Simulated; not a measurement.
# In3La, PBEsol: a self-consistent calculation at fixed positions

Program: an electronic-structure code (development build), plane waves with its own PAW datasets. The cell is a known structure type with other elements put in, at an estimated volume. It was generated, and needn't be a real material.

## Input

Lengths are in Å, energies in eV and positions fractional. Keys for the starting density, mixing and convergence are left out.

```yaml
crystal:
  lattice:
    - [4.704817, 0.0, 0.0]
    - [0.0, 4.704817, 0.0]
    - [0.0, 0.0, 4.704817]
  atoms:
    - { symbol: In, position: [0.0, 0.5, 0.5] }
    - { symbol: In, position: [0.5, 0.0, 0.5] }
    - { symbol: In, position: [0.5, 0.5, 0.0] }
    - { symbol: La, position: [0.0, 0.0, 0.0] }
kpoints:
  mp_grid: { grid: [4, 4, 4], shift: [0.0, 0.0, 0.0] }
magnetization:
  spin_polarized: false
scf:
  occupations: { method: fermi_dirac, width: 0.0432 }
  lower_state_search: "off"
hamiltonian:
  pseudopotentials: { kind: paw }
  xc: pbesol
basis:
  ecutwfc: 420
```

## Result

- Free energy: -22739.6264 eV per cell, -5684.9066 eV per atom (its zero depends on the PAW datasets)
- Energy extrapolated to zero smearing: -22739.6160 eV per cell
- Valence electrons: 50
- k-points at the start of the run: 10
- Spin: not polarised

Electrons near each atom are the smooth valence density's integral over a sphere (radii in Å: In 1.40, La 1.40). The spheres may overlap, only waves up to 11 Å⁻¹ are summed, and the values aren't ionic charges.

| Atom | Electrons |
|---|---|
| In 1 | 11.47 |
| In 2 | 11.47 |
| In 3 | 11.47 |
| La 4 | 8.27 |

Long-wave Fourier components of the smooth valence density, as its integral over the cell times exp(-iG·r), in electrons:

| h k l | d, Å | Re | Im |
|---|---|---|---|
| 0 0 1 | 4.705 | -3.13 | 0.00 |
| 0 1 0 | 4.705 | -3.13 | 0.00 |
| 1 0 0 | 4.705 | -3.13 | 0.00 |
| 0 1 1 | 3.327 | -3.60 | 0.00 |
| 0 1 -1 | 3.327 | -3.60 | 0.00 |
| 1 0 1 | 3.327 | -3.60 | 0.00 |
| 1 0 -1 | 3.327 | -3.60 | 0.00 |
| 1 1 0 | 3.327 | -3.60 | 0.00 |
| 1 -1 0 | 3.327 | -3.60 | 0.00 |
| 1 1 1 | 2.716 | 23.8 | 0.00 |
| 1 1 -1 | 2.716 | 23.8 | 0.00 |
| 1 -1 1 | 2.716 | 23.8 | 0.00 |
| 1 -1 -1 | 2.716 | 23.8 | 0.00 |
| 0 0 2 | 2.352 | 19.9 | 0.00 |

This state isn't known to be the ground state.
